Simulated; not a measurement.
# NS2Cl6Sb, revPBE: a self-consistent calculation at fixed positions

Program: an electronic-structure code (development build), plane waves with its own PAW datasets. The cell is disordered. It was generated, and needn't be a real material.

## Input

Lengths are in Å, energies in eV and positions fractional. Keys for the starting density, mixing and convergence are left out.

```yaml
crystal:
  lattice:
    - [5.830013, -0.536458, -0.373058]
    - [0.581652, 6.897241, -0.819501]
    - [0.268532, -0.558964, 7.435585]
  atoms:
    - { symbol: "N", position: [0.129598, 0.47259, 0.278544] }
    - { symbol: S, position: [0.717693, 0.367603, 0.473811] }
    - { symbol: S, position: [0.780748, 0.123967, 0.055825] }
    - { symbol: Cl, position: [0.280241, 0.080364, 0.094384] }
    - { symbol: Cl, position: [0.627317, 0.903015, 0.667248] }
    - { symbol: Sb, position: [0.576559, 0.707, 0.21429] }
    - { symbol: Cl, position: [0.13886, 0.72327, 0.629788] }
    - { symbol: Cl, position: [0.464701, 0.357996, 0.836256] }
    - { symbol: Cl, position: [0.174492, 0.144162, 0.506685] }
    - { symbol: Cl, position: [0.968645, 0.487559, 0.915531] }
kpoints:
  mp_grid: { grid: [3, 3, 3], shift: [0.0, 0.0, 0.5] }
magnetization:
  spin_polarized: false
scf:
  occupations: { method: methfessel_paxton, width: 0.2359 }
  lower_state_search: "off"
hamiltonian:
  pseudopotentials: { kind: paw }
  xc: revpbe
basis:
  ecutwfc: 420
```

## Result

- Free energy: -15164.4899 eV per cell, -1516.4490 eV per atom (its zero depends on the PAW datasets)
- Energy extrapolated to zero smearing: -15164.4823 eV per cell
- Valence electrons: 74
- k-points at the start of the run: 14
- Spin: not polarised

Electrons near each atom are the smooth valence density's integral over a sphere (radii in Å: N 1.02, S 1.32, Cl 1.28, Sb 1.40). The spheres may overlap, only waves up to 11 Å⁻¹ are summed, and the values aren't ionic charges.

| Atom | Electrons |
|---|---|
| N 1 | 4.01 |
| S 2 | 4.63 |
| S 3 | 4.65 |
| Cl 4 | 5.94 |
| Cl 5 | 5.95 |
| Sb 6 | 12.46 |
| Cl 7 | 5.89 |
| Cl 8 | 5.92 |
| Cl 9 | 5.92 |
| Cl 10 | 5.92 |

Long-wave Fourier components of the smooth valence density, as its integral over the cell times exp(-iG·r), in electrons:

| h k l | d, Å | Re | Im |
|---|---|---|---|
| 0 0 1 | 7.326 | 1.94 | -4.67 |
| 0 1 0 | 6.845 | -4.55 | 0.95 |
| 1 0 0 | 5.865 | -6.68 | 0.38 |
| 0 1 -1 | 5.550 | -6.37 | -4.48 |
| 1 0 -1 | 4.627 | -4.72 | -1.95 |
| 0 1 1 | 4.589 | 2.78 | -0.89 |
| 1 0 1 | 4.532 | -1.45 | 7.97 |
| 1 -1 0 | 4.463 | 1.18 | 4.44 |
| 1 1 0 | 4.445 | -8.60 | -8.68 |
| 1 1 -1 | 4.057 | 12.2 | -2.39 |
| 1 -1 1 | 4.006 | 8.85 | -6.01 |
| 0 0 2 | 3.663 | -3.26 | -8.92 |
| 1 -1 -1 | 3.643 | -8.84 | 7.91 |
| 1 1 1 | 3.587 | -17.3 | 3.08 |

This state isn't known to be the ground state.
